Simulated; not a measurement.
# Cs2Cr2Zn6, PBE: a self-consistent calculation at fixed positions

Program: an electronic-structure code (development build), plane waves with its own PAW datasets. The cell is a known structure type with other elements put in, then strained and with its atoms displaced. It was generated, and needn't be a real material.

## Input

Lengths are in Å, energies in eV and positions fractional. Keys for the starting density, mixing and convergence are left out.

```yaml
crystal:
  lattice:
    - [3.28627, 5.674573, 0.015859]
    - [-3.270461, 5.665446, -0.000271]
    - [0.013836, 0.00772, 5.623297]
  atoms:
    - { symbol: Cs, position: [0.293593, 0.307879, 0.739041] }
    - { symbol: Cs, position: [0.687266, 0.675033, 0.246624] }
    - { symbol: Cr, position: [0.991625, 0.025871, 0.942865] }
    - { symbol: Cr, position: [0.000522, 0.984674, 0.54569] }
    - { symbol: Zn, position: [0.178202, 0.658634, 0.318931] }
    - { symbol: Zn, position: [0.30523, 0.828228, 0.770498] }
    - { symbol: Zn, position: [0.161014, 0.193556, 0.283467] }
    - { symbol: Zn, position: [0.860699, 0.3156, 0.736281] }
    - { symbol: Zn, position: [0.68631, 0.151308, 0.247233] }
    - { symbol: Zn, position: [0.833835, 0.83446, 0.809754] }
kpoints:
  mp_grid: { grid: [3, 3, 3], shift: [0.5, 0.0, 0.0] }
magnetization:
  spin_polarized: false
scf:
  occupations: { method: fermi_dirac }
  lower_state_search: "off"
hamiltonian:
  pseudopotentials: { kind: paw }
  xc: pbe
basis:
  ecutwfc: 420
```

## Result

- Free energy: -37999.9302 eV per cell, -3799.9930 eV per atom (its zero depends on the PAW datasets)
- Energy extrapolated to zero smearing: -37999.7483 eV per cell
- Valence electrons: 118
- k-points at the start of the run: 14
- Spin: not polarised

Electrons near each atom are the smooth valence density's integral over a sphere (radii in Å: Cs 1.40, Cr 1.40, Zn 1.40). The spheres may overlap, only waves up to 11 Å⁻¹ are summed, and the values aren't ionic charges.

| Atom | Electrons |
|---|---|
| Cs 1 | 6.79 |
| Cs 2 | 6.75 |
| Cr 3 | 14.43 |
| Cr 4 | 14.16 |
| Zn 5 | 11.22 |
| Zn 6 | 11.80 |
| Zn 7 | 11.15 |
| Zn 8 | 11.87 |
| Zn 9 | 11.21 |
| Zn 10 | 11.53 |

Long-wave Fourier components of the smooth valence density, as its integral over the cell times exp(-iG·r), in electrons:

| h k l | d, Å | Re | Im |
|---|---|---|---|
| 1 0 0 | 5.683 | 35.4 | -1.09 |
| 1 1 0 | 5.670 | 26.7 | 0.31 |
| 0 1 0 | 5.669 | 29.7 | -2.00 |
| 0 0 1 | 5.623 | -2.74 | 8.28 |
| 1 0 1 | 4.008 | -6.78 | 17.8 |
| 0 1 -1 | 3.998 | 11.8 | -7.66 |
| 1 1 1 | 3.998 | 7.74 | 7.61 |
| 1 1 -1 | 3.987 | -12.0 | -10.0 |
| 0 1 1 | 3.987 | -3.79 | 9.48 |
| 1 0 -1 | 3.986 | 2.21 | -2.20 |
| 2 1 0 | 3.279 | 8.91 | -2.48 |
| 1 -1 0 | 3.278 | 9.58 | 7.20 |
| 1 2 0 | 3.271 | 8.30 | 5.05 |
| 2 0 0 | 2.841 | -12.2 | 1.11 |

This state isn't known to be the ground state.
